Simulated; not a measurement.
# SrGe2Cd2, r2SCAN: a self-consistent calculation at fixed positions

Program: an electronic-structure code (development build), plane waves with its own PAW datasets. The cell is a slab in vacuum. It was generated, and needn't be a real material.

## Input

Lengths are in Å, energies in eV and positions fractional. Keys for the starting density, mixing and convergence are left out.

```yaml
crystal:
  lattice:
    - [4.664917, 0.0, 0.0]
    - [2.47983, -6.349112, 0.0]
    - [0.0, 0.0, 17.103035]
  atoms:
    - { symbol: Sr, position: [0.978906, 0.031295, 0.029387] }
    - { symbol: Ge, position: [0.308384, 0.326972, 0.12496] }
    - { symbol: Ge, position: [0.504711, 0.968032, 0.181394] }
    - { symbol: Cd, position: [0.696937, 0.628597, 0.103628] }
    - { symbol: Cd, position: [0.168175, 0.707466, 0.221031] }
kpoints:
  mp_grid: { grid: [4, 3, 1], shift: [0.0, 0.5, 0.0] }
magnetization:
  spin_polarized: false
scf:
  occupations: { method: fermi_dirac, width: 0.0441 }
  lower_state_search: "off"
hamiltonian:
  pseudopotentials: { kind: paw }
  xc: r2scan
basis:
  ecutwfc: 500
```

## Result

- Free energy: -28695.6081 eV per cell, -5739.1216 eV per atom (its zero depends on the PAW datasets)
- Energy extrapolated to zero smearing: -28695.6070 eV per cell
- Valence electrons: 78
- k-points at the start of the run: 7
- Spin: not polarised

Electrons near each atom are the smooth valence density's integral over a sphere (radii in Å: Sr 1.40, Ge 1.40, Cd 1.40). The spheres may overlap, only waves up to 11 Å⁻¹ are summed, and the values aren't ionic charges.

| Atom | Electrons |
|---|---|
| Sr 1 | 7.91 |
| Ge 2 | 12.77 |
| Ge 3 | 12.86 |
| Cd 4 | 18.75 |
| Cd 5 | 18.61 |

Long-wave Fourier components of the smooth valence density, as its integral over the cell times exp(-iG·r), in electrons:

| h k l | d, Å | Re | Im |
|---|---|---|---|
| 0 0 1 | 17.103 | 44.2 | -55.6 |
| 0 0 2 | 8.552 | -13.1 | -51.6 |
| 0 1 0 | 6.349 | -3.11 | 20.1 |
| 0 1 1 | 5.952 | 16.3 | 8.59 |
| 0 1 -1 | 5.952 | -21.2 | 1.52 |
| 0 0 3 | 5.701 | -30.1 | -10.9 |
| 0 1 2 | 5.098 | 8.12 | -7.95 |
| 0 1 -2 | 5.098 | -8.75 | -22.0 |
| 1 1 0 | 4.411 | -8.59 | 3.21 |
| 1 0 0 | 4.345 | -6.76 | -8.28 |
| 0 0 4 | 4.276 | -10.2 | 9.22 |
| 1 1 1 | 4.271 | -1.13 | 3.06 |
| 1 1 -1 | 4.271 | -14.4 | -12.1 |
| 0 1 3 | 4.242 | -6.34 | 1.50 |

This state isn't known to be the ground state.
